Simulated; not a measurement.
# H4Te2O6, PBE: a self-consistent calculation at fixed positions

Program: an electronic-structure code (development build), plane waves with its own PAW datasets. The cell is disordered. It was generated, and needn't be a real material.

## Input

Lengths are in Å, energies in eV and positions fractional. Keys for the starting density, mixing and convergence are left out.

```yaml
crystal:
  lattice:
    - [5.305311, -0.659231, -0.141257]
    - [0.293594, 5.236505, 0.287503]
    - [0.392831, -0.430719, 5.579569]
  atoms:
    - { symbol: H, position: [0.086683, 0.706877, 0.876387] }
    - { symbol: H, position: [0.77405, 0.078626, 0.693667] }
    - { symbol: H, position: [0.482018, 0.12238, 0.787541] }
    - { symbol: H, position: [0.469031, 0.688933, 0.677684] }
    - { symbol: Te, position: [0.839733, 0.491815, 0.23234] }
    - { symbol: Te, position: [0.180764, 0.993092, 0.465812] }
    - { symbol: O, position: [0.400883, 0.700466, 0.034604] }
    - { symbol: O, position: [0.33379, 0.502074, 0.382509] }
    - { symbol: O, position: [0.002248, 0.07889, 0.952238] }
    - { symbol: O, position: [0.707396, 0.443111, 0.753594] }
    - { symbol: O, position: [0.654609, 0.980351, 0.218935] }
    - { symbol: O, position: [0.252014, 0.396636, 0.792953] }
kpoints:
  mp_grid: { grid: [4, 4, 3], shift: [0.5, 0.5, 0.5] }
magnetization:
  spin_polarized: false
scf:
  occupations: { method: fermi_dirac }
  lower_state_search: "off"
hamiltonian:
  pseudopotentials: { kind: paw }
  xc: pbe
basis:
  ecutwfc: 420
```

## Result

- Free energy: -17398.1051 eV per cell, -1449.8421 eV per atom (its zero depends on the PAW datasets)
- Energy extrapolated to zero smearing: -17397.9668 eV per cell
- Valence electrons: 72
- k-points at the start of the run: 24
- Spin: not polarised

Electrons near each atom are the smooth valence density's integral over a sphere (radii in Å: H 0.66, Te 1.40, O 0.95). The spheres may overlap, only waves up to 11 Å⁻¹ are summed, and the values aren't ionic charges.

| Atom | Electrons |
|---|---|
| H 1 | 0.37 |
| H 2 | 0.40 |
| H 3 | 0.38 |
| H 4 | 0.36 |
| Te 5 | 13.47 |
| Te 6 | 13.59 |
| O 7 | 5.18 |
| O 8 | 5.24 |
| O 9 | 5.21 |
| O 10 | 5.23 |
| O 11 | 5.22 |
| O 12 | 5.19 |

Long-wave Fourier components of the smooth valence density, as its integral over the cell times exp(-iG·r), in electrons:

| h k l | d, Å | Re | Im |
|---|---|---|---|
| 0 0 1 | 5.602 | -2.04 | -10.9 |
| 1 0 0 | 5.328 | 5.26 | -4.28 |
| 0 1 0 | 5.240 | -5.49 | -1.45 |
| 1 0 1 | 3.964 | 6.12 | 8.19 |
| 1 -1 0 | 3.870 | 2.46 | -4.32 |
| 0 1 -1 | 3.855 | -12.2 | 0.35 |
| 0 1 1 | 3.799 | 0.39 | 2.06 |
| 1 0 -1 | 3.765 | -8.58 | 12.2 |
| 1 1 0 | 3.615 | 7.38 | -15.1 |
| 1 -1 1 | 3.258 | -5.54 | 20.5 |
| 1 -1 -1 | 3.114 | -1.31 | 3.64 |
| 1 1 1 | 3.072 | -5.15 | 7.49 |
| 1 1 -1 | 3.003 | 3.63 | -3.80 |
| 0 0 2 | 2.801 | -5.47 | 7.21 |

This state isn't known to be the ground state.
